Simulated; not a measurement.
# AuIn, a composed functional: a self-consistent calculation at fixed positions

Program: an electronic-structure code (development build), plane waves with its own PAW datasets. The cell is a crystal's, with a point defect. It was generated, and needn't be a real material.

## Input

Lengths are in Å, energies in eV and positions fractional. Keys for the starting density, mixing and convergence are left out.

```yaml
crystal:
  lattice:
    - [0.01683, 3.044717, 3.287571]
    - [3.248935, -0.057857, 3.362258]
    - [3.237585, 3.108053, -0.046507]
  atoms:
    - { symbol: Au, position: [0.993236, 0.971551, 0.061833] }
    - { symbol: In, position: [0.26915, 0.20859, 0.30869] }
kpoints:
  mp_grid: { grid: [3, 3, 3], shift: [0, 0, 0] }
magnetization:
  spin_polarized: false
scf:
  occupations: { method: fermi_dirac }
hamiltonian:
  pseudopotentials: { kind: paw }
  xc:
    exchange: pbe
    correlation: pbe
    exx: { coeff: 0.223, omega: 0.202 }
basis:
  ecutwfc: 420
```

## Result

The hybrid ran on the mesh above. Its free energy and density were then corrected to a 5×5×5 mesh, by adding the change that a PBE run showed between the two meshes.

- Free energy: -18752.9263 eV per cell, -9376.4632 eV per atom (its zero depends on the PAW datasets)
- Valence electrons: 32
- k-points at the start of the run: 14
- Spin: not polarised

Electrons near each atom are the smooth valence density's integral over a sphere (radii in Å: Au 1.40, In 1.40). The spheres may overlap, only waves up to 11 Å⁻¹ are summed, and the values aren't ionic charges.

| Atom | Electrons |
|---|---|
| Au 1 | 17.84 |
| In 2 | 11.37 |

Long-wave Fourier components of the smooth valence density, as its integral over the cell times exp(-iG·r), in electrons:

| h k l | d, Å | Re | Im |
|---|---|---|---|
| 0 1 0 | 3.778 | 16.0 | -6.13 |
| 0 0 1 | 3.762 | 9.62 | -13.5 |
| 1 1 1 | 3.689 | 15.5 | 6.26 |
| 1 0 0 | 3.664 | 12.6 | -8.05 |
| 1 1 0 | 3.346 | 4.37 | 1.67 |
| 0 1 1 | 3.235 | 4.25 | -1.75 |
| 1 0 1 | 3.104 | 4.52 | -0.44 |
| 1 2 1 | 2.336 | 14.8 | 0.28 |
| 0 1 -1 | 2.320 | 12.2 | 8.18 |
| 1 0 -1 | 2.316 | 13.6 | 5.12 |
| 1 1 2 | 2.242 | 11.8 | -7.61 |
| 1 -1 0 | 2.237 | 13.5 | -3.20 |
| 2 1 1 | 2.234 | 13.6 | -2.94 |
| 1 2 0 | 2.023 | 4.73 | 7.27 |

This state isn't known to be the ground state.
